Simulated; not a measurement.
# O4H8, PBE: a self-consistent calculation at fixed positions

Program: an electronic-structure code (development build), plane waves with its own PAW datasets. The cell matches entry 1566658 of the Crystallography Open Database, at 1.028 times its volume per atom.

## Input

Lengths are in Å, energies in eV and positions fractional. Keys for the starting density, mixing and convergence are left out.

```yaml
crystal:
  lattice:
    - [0.0, 4.72085, 0.0]
    - [4.72085, 0.0, 0.0]
    - [2.360425, 2.360425, -3.43268]
  atoms:
    - { symbol: O, position: [0.3549, 0.1049, 0.7902] }
    - { symbol: O, position: [0.1049, 0.3549, 0.2902] }
    - { symbol: O, position: [0.6451, 0.8951, 0.2098] }
    - { symbol: O, position: [0.8951, 0.6451, 0.7098] }
    - { symbol: H, position: [0.6069, 0.1932, 0.6136] }
    - { symbol: H, position: [0.1932, 0.2795, 0.1136] }
    - { symbol: H, position: [0.2795, 0.1932, 0.6136] }
    - { symbol: H, position: [0.1932, 0.6069, 0.1136] }
    - { symbol: H, position: [0.3931, 0.8068, 0.3864] }
    - { symbol: H, position: [0.8068, 0.3931, 0.8864] }
    - { symbol: H, position: [0.7205, 0.8068, 0.3864] }
    - { symbol: H, position: [0.8068, 0.7205, 0.8864] }
kpoints:
  mp_grid: { grid: [5, 5, 5], shift: [0.0, 0.0, 0.5] }
magnetization:
  spin_polarized: false
scf:
  occupations: { method: fermi_dirac }
  lower_state_search: "off"
hamiltonian:
  pseudopotentials: { kind: paw }
  xc: pbe
basis:
  ecutwfc: 420
```

## Result

- Free energy: -2398.6689 eV per cell, -199.8891 eV per atom (its zero depends on the PAW datasets)
- Energy extrapolated to zero smearing: -2398.6689 eV per cell
- Valence electrons: 32
- k-points at the start of the run: 18
- Spin: not polarised

Electrons near each atom are the smooth valence density's integral over a sphere (radii in Å: O 0.95, H 0.66). The spheres may overlap, only waves up to 11 Å⁻¹ are summed, and the values aren't ionic charges.

| Atom | Electrons |
|---|---|
| O 1 | 5.98 |
| O 2 | 5.98 |
| O 3 | 5.98 |
| O 4 | 5.98 |
| H 5 | 1.01 |
| H 6 | 1.01 |
| H 7 | 1.01 |
| H 8 | 1.01 |
| H 9 | 1.01 |
| H 10 | 1.01 |
| H 11 | 1.01 |
| H 12 | 1.01 |

Long-wave Fourier components of the smooth valence density, as the integral over the cell of the density times exp(-iG·r), in electrons:

| h k l | d, Å | Re | Im |
|---|---|---|---|
| 0 1 0 | 3.890 | 1.45 | 0.00 |
| 0 1 1 | 3.890 | 1.45 | 0.00 |
| 1 0 0 | 3.890 | 1.45 | 0.00 |
| 1 0 1 | 3.890 | -1.45 | 0.00 |
| 1 1 0 | 2.393 | -15.8 | 0.00 |
| 1 1 2 | 2.393 | 15.8 | 0.00 |
| 1 -1 1 | 2.393 | 15.8 | 0.00 |
| 1 -1 -1 | 2.393 | -15.8 | 0.00 |
| 0 2 1 | 2.360 | 15.8 | 0.00 |
| 2 0 1 | 2.360 | -15.8 | 0.00 |
| 0 1 2 | 2.059 | 1.76 | 0.00 |
| 0 1 -1 | 2.059 | 1.76 | 0.00 |
| 1 0 2 | 2.059 | 1.76 | 0.00 |
| 1 0 -1 | 2.059 | -1.76 | 0.00 |

This state isn't known to be the ground state.
